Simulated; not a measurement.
# SnLi8O6, r2SCAN: a self-consistent calculation at fixed positions

Program: an electronic-structure code (development build), plane waves with its own PAW datasets. The cell is strained, with displaced atoms. It was generated, and needn't be a real material.

## Input

Lengths are in Å, energies in eV and positions fractional. Keys for the starting density, mixing and convergence are left out.

```yaml
crystal:
  lattice:
    - [2.727107, 4.588461, 0.029271]
    - [-2.872883, 4.672625, -0.056868]
    - [0.128819, -3.101868, 5.17799]
  atoms:
    - { symbol: Sn, position: [0.996345, 0.00645, 0.992295] }
    - { symbol: Li, position: [0.46018, 0.124264, 0.336673] }
    - { symbol: Li, position: [0.755475, 0.443027, 0.335923] }
    - { symbol: Li, position: [0.099393, 0.778224, 0.336707] }
    - { symbol: Li, position: [0.509671, 0.949938, 0.694621] }
    - { symbol: Li, position: [0.233155, 0.556101, 0.651535] }
    - { symbol: Li, position: [0.885574, 0.22084, 0.628467] }
    - { symbol: Li, position: [0.346261, 0.325434, 0.965537] }
    - { symbol: Li, position: [0.640115, 0.660409, 0.993969] }
    - { symbol: O, position: [0.408461, 0.750672, 0.266258] }
    - { symbol: O, position: [0.082705, 0.383682, 0.291911] }
    - { symbol: O, position: [0.783016, 0.073183, 0.247363] }
    - { symbol: O, position: [0.603364, 0.181963, 0.720002] }
    - { symbol: O, position: [0.933141, 0.589904, 0.757115] }
    - { symbol: O, position: [0.226061, 0.934069, 0.751399] }
kpoints:
  mp_grid: { grid: [4, 4, 4], shift: [0.0, 0.0, 0.0] }
magnetization:
  spin_polarized: false
scf:
  occupations: { method: gaussian, width: 0.0877 }
  lower_state_search: "off"
hamiltonian:
  pseudopotentials: { kind: paw }
  xc: r2scan
basis:
  ecutwfc: 500
```

## Result

- Free energy: -11103.0678 eV per cell, -740.2045 eV per atom (its zero depends on the PAW datasets)
- Energy extrapolated to zero smearing: -11103.0678 eV per cell
- Valence electrons: 74
- k-points at the start of the run: 36
- Spin: not polarised

Electrons near each atom are the smooth valence density's integral over a sphere (radii in Å: Sn 1.40, Li 1.40, O 0.95). The spheres may overlap, only waves up to 11 Å⁻¹ are summed, and the values aren't ionic charges.

| Atom | Electrons |
|---|---|
| Sn 1 | 12.50 |
| Li 2 | 4.09 |
| Li 3 | 4.71 |
| Li 4 | 4.20 |
| Li 5 | 5.64 |
| Li 6 | 4.15 |
| Li 7 | 4.09 |
| Li 8 | 3.07 |
| Li 9 | 2.80 |
| O 10 | 5.68 |
| O 11 | 5.75 |
| O 12 | 5.78 |
| O 13 | 5.80 |
| O 14 | 5.70 |
| O 15 | 5.78 |

Long-wave Fourier components of the smooth valence density, as the integral over the cell of the density times exp(-iG·r), in electrons:

| h k l | d, Å | Re | Im |
|---|---|---|---|
| 0 0 1 | 5.167 | 5.42 | 0.95 |
| 0 1 0 | 4.595 | 12.1 | -1.87 |
| 1 0 0 | 4.550 | 9.91 | -0.34 |
| 1 1 -1 | 4.442 | 11.3 | 2.01 |
| 0 1 -1 | 4.170 | 8.79 | -0.66 |
| 1 0 -1 | 3.993 | 6.21 | 0.57 |
| 1 1 0 | 3.965 | 8.21 | 0.49 |
| 1 0 1 | 3.031 | 6.56 | 0.62 |
| 0 1 1 | 2.986 | 6.67 | 3.76 |
| 1 1 -2 | 2.979 | 4.97 | 1.93 |
| 1 -1 0 | 2.798 | -7.07 | 1.61 |
| 1 2 -1 | 2.738 | -6.78 | -2.76 |
| 2 1 -1 | 2.668 | -5.97 | -0.43 |
| 0 1 -2 | 2.648 | 3.04 | 1.33 |

This state isn't known to be the ground state.
